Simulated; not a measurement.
# I2Zn2O8H2, PBE: a self-consistent calculation at fixed positions

Program: an electronic-structure code (development build), plane waves with its own PAW datasets. The cell is a slab in vacuum. It was generated, and needn't be a real material.

## Input

Lengths are in Å, energies in eV and positions fractional. Keys for the starting density, mixing and convergence are left out.

```yaml
crystal:
  lattice:
    - [6.133602, 0.0, 0.0]
    - [0.008543, 6.262041, 0.0]
    - [0.0, 0.0, 22.73441881]
  atoms:
    - { symbol: I, position: [0.426136, 0.643738, 0.42981161] }
    - { symbol: I, position: [0.77146, 0.148719, 0.50489714] }
    - { symbol: Zn, position: [0.256436, 0.892932, 0.5617712] }
    - { symbol: Zn, position: [0.255978, 0.393552, 0.55991334] }
    - { symbol: O, position: [0.13516, 0.645009, 0.4162853] }
    - { symbol: O, position: [0.942561, 0.149037, 0.43883496] }
    - { symbol: O, position: [0.441021, 0.425969, 0.47977547] }
    - { symbol: O, position: [0.905285, 0.932867, 0.54051091] }
    - { symbol: O, position: [0.607548, 0.424746, 0.58371471] }
    - { symbol: O, position: [0.762637, 0.926015, 0.4547404] }
    - { symbol: O, position: [0.349459, 0.144913, 0.51295276] }
    - { symbol: O, position: [0.052577, 0.641823, 0.54687061] }
    - { symbol: H, position: [0.454642, 0.135798, 0.4809895] }
    - { symbol: H, position: [0.892134, 0.64047, 0.54399159] }
kpoints:
  mp_grid: { grid: [3, 3, 1], shift: [0.5, 0.5, 0.0] }
magnetization:
  spin_polarized: false
scf:
  occupations: { method: fermi_dirac }
hamiltonian:
  pseudopotentials: { kind: paw }
  xc: pbe
basis:
  ecutwfc: 420
efield:
  axis: 3
  dipole_correction: true
```

## Result

- Free energy: -26211.6033 eV per cell, -1872.2574 eV per atom (its zero depends on the PAW datasets)
- Energy extrapolated to zero smearing: -26211.5126 eV per cell
- Valence electrons: 108
- k-points at the start of the run: 5
- Spin: not polarised

Electrons near each atom are the smooth valence density's integral over a sphere (radii in Å: I 1.40, Zn 1.40, O 0.95, H 0.66). The spheres may overlap, only waves up to 11 Å⁻¹ are summed, and the values aren't ionic charges.

| Atom | Electrons |
|---|---|
| I 1 | 15.76 |
| I 2 | 16.22 |
| Zn 3 | 11.07 |
| Zn 4 | 11.30 |
| O 5 | 5.61 |
| O 6 | 5.58 |
| O 7 | 5.79 |
| O 8 | 5.76 |
| O 9 | 5.34 |
| O 10 | 5.65 |
| O 11 | 5.84 |
| O 12 | 5.79 |
| H 13 | 1.06 |
| H 14 | 0.98 |

Long-wave Fourier components of the smooth valence density, as its integral over the cell times exp(-iG·r), in electrons:

| h k l | d, Å | Re | Im |
|---|---|---|---|
| 0 0 1 | 22.734 | -101 | 1.40 |
| 0 0 2 | 11.367 | 81.4 | -3.12 |
| 0 0 3 | 7.578 | -54.1 | 5.26 |
| 0 1 0 | 6.262 | -0.79 | -0.57 |
| 1 0 0 | 6.134 | -5.35 | -11.4 |
| 0 1 1 | 6.037 | 4.78 | 3.47 |
| 0 1 -1 | 6.037 | -6.43 | 0.39 |
| 1 0 1 | 5.922 | 7.30 | 11.8 |
| 1 0 -1 | 5.922 | 2.04 | 7.42 |
| 0 0 4 | 5.684 | 25.1 | -7.61 |
| 0 1 2 | 5.485 | -4.36 | -8.37 |
| 0 1 -2 | 5.485 | 14.5 | -2.85 |
| 1 0 2 | 5.398 | -8.41 | -9.11 |
| 1 0 -2 | 5.398 | 2.62 | -0.13 |

This state isn't known to be the ground state.
